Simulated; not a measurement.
# Hg4Cd4Br4Se4, r2SCAN: a self-consistent calculation at fixed positions

Program: an electronic-structure code (development build), plane waves with its own PAW datasets. The cell is a known structure type with other elements put in, at an estimated volume. It was generated, and needn't be a real material.

## Input

Lengths are in Å, energies in eV and positions fractional. Keys for the starting density, mixing and convergence are left out.

```yaml
crystal:
  lattice:
    - [9.263167, 0.0, 0.0]
    - [4.631584, -9.447545, 0.0]
    - [0.0, 0.0, -4.742855]
  atoms:
    - { symbol: Hg, position: [0.7382, 0.0, 0.5] }
    - { symbol: Hg, position: [0.2618, 0.0, 0.5] }
    - { symbol: Hg, position: [0.8529, 0.2942, 0.5] }
    - { symbol: Hg, position: [0.1471, 0.7058, 0.5] }
    - { symbol: Cd, position: [0.5736, 0.2794, 0.0] }
    - { symbol: Cd, position: [0.4264, 0.7206, 0.0] }
    - { symbol: Cd, position: [0.853, 0.7206, 0.0] }
    - { symbol: Cd, position: [0.147, 0.2794, 0.0] }
    - { symbol: Br, position: [0.7525, 0.495, 0.0] }
    - { symbol: Br, position: [0.2475, 0.505, 0.0] }
    - { symbol: Br, position: [0.5, 0.0, 0.0] }
    - { symbol: Br, position: [0.0, 0.0, 0.0] }
    - { symbol: Se, position: [0.6078, 0.2586, 0.5] }
    - { symbol: Se, position: [0.3922, 0.7414, 0.5] }
    - { symbol: Se, position: [0.8664, 0.7414, 0.5] }
    - { symbol: Se, position: [0.1336, 0.2586, 0.5] }
kpoints:
  mp_grid: { grid: [2, 2, 4], shift: [0.0, 0.5, 0.5] }
magnetization:
  spin_polarized: false
scf:
  occupations: { method: cold, width: 0.0276 }
  lower_state_search: "off"
hamiltonian:
  pseudopotentials: { kind: paw }
  xc: r2scan
basis:
  ecutwfc: 500
```

## Result

- Free energy: -121468.5673 eV per cell, -7591.7855 eV per atom (its zero depends on the PAW datasets)
- Energy extrapolated to zero smearing: -121468.5671 eV per cell
- Valence electrons: 252
- k-points at the start of the run: 4
- Spin: not polarised

Electrons near each atom are the smooth valence density's integral over a sphere (radii in Å: Hg 1.40, Cd 1.40, Br 1.40, Se 1.40). The spheres may overlap, only waves up to 11 Å⁻¹ are summed, and the values aren't ionic charges.

| Atom | Electrons |
|---|---|
| Hg 1 | 18.66 |
| Hg 2 | 18.66 |
| Hg 3 | 18.67 |
| Hg 4 | 18.67 |
| Cd 5 | 18.92 |
| Cd 6 | 18.92 |
| Cd 7 | 18.92 |
| Cd 8 | 18.92 |
| Br 9 | 6.09 |
| Br 10 | 6.09 |
| Br 11 | 6.06 |
| Br 12 | 6.07 |
| Se 13 | 15.43 |
| Se 14 | 15.43 |
| Se 15 | 15.43 |
| Se 16 | 15.43 |

Long-wave Fourier components of the smooth valence density, as its integral over the cell times exp(-iG·r), in electrons:

| h k l | d, Å | Re | Im |
|---|---|---|---|
| 0 1 0 | 9.447 | 10.2 | 0.00 |
| 1 0 0 | 8.317 | 5.59 | 0.00 |
| 1 1 0 | 8.317 | 5.59 | 0.00 |
| 1 2 0 | 5.208 | -17.1 | 0.00 |
| 1 -1 0 | 5.208 | -17.1 | 0.00 |
| 0 0 1 | 4.743 | -32.1 | 0.00 |
| 0 2 0 | 4.724 | -91.1 | 0.00 |
| 2 1 0 | 4.632 | -92.2 | 0.00 |
| 0 1 1 | 4.239 | -31.3 | 0.00 |
| 0 1 -1 | 4.239 | -31.3 | 0.00 |
| 2 0 0 | 4.159 | -25.5 | 0.00 |
| 2 2 0 | 4.159 | -25.5 | 0.00 |
| 1 0 1 | 4.120 | -22.3 | 0.00 |
| 1 0 -1 | 4.120 | -22.3 | 0.00 |

This state isn't known to be the ground state.
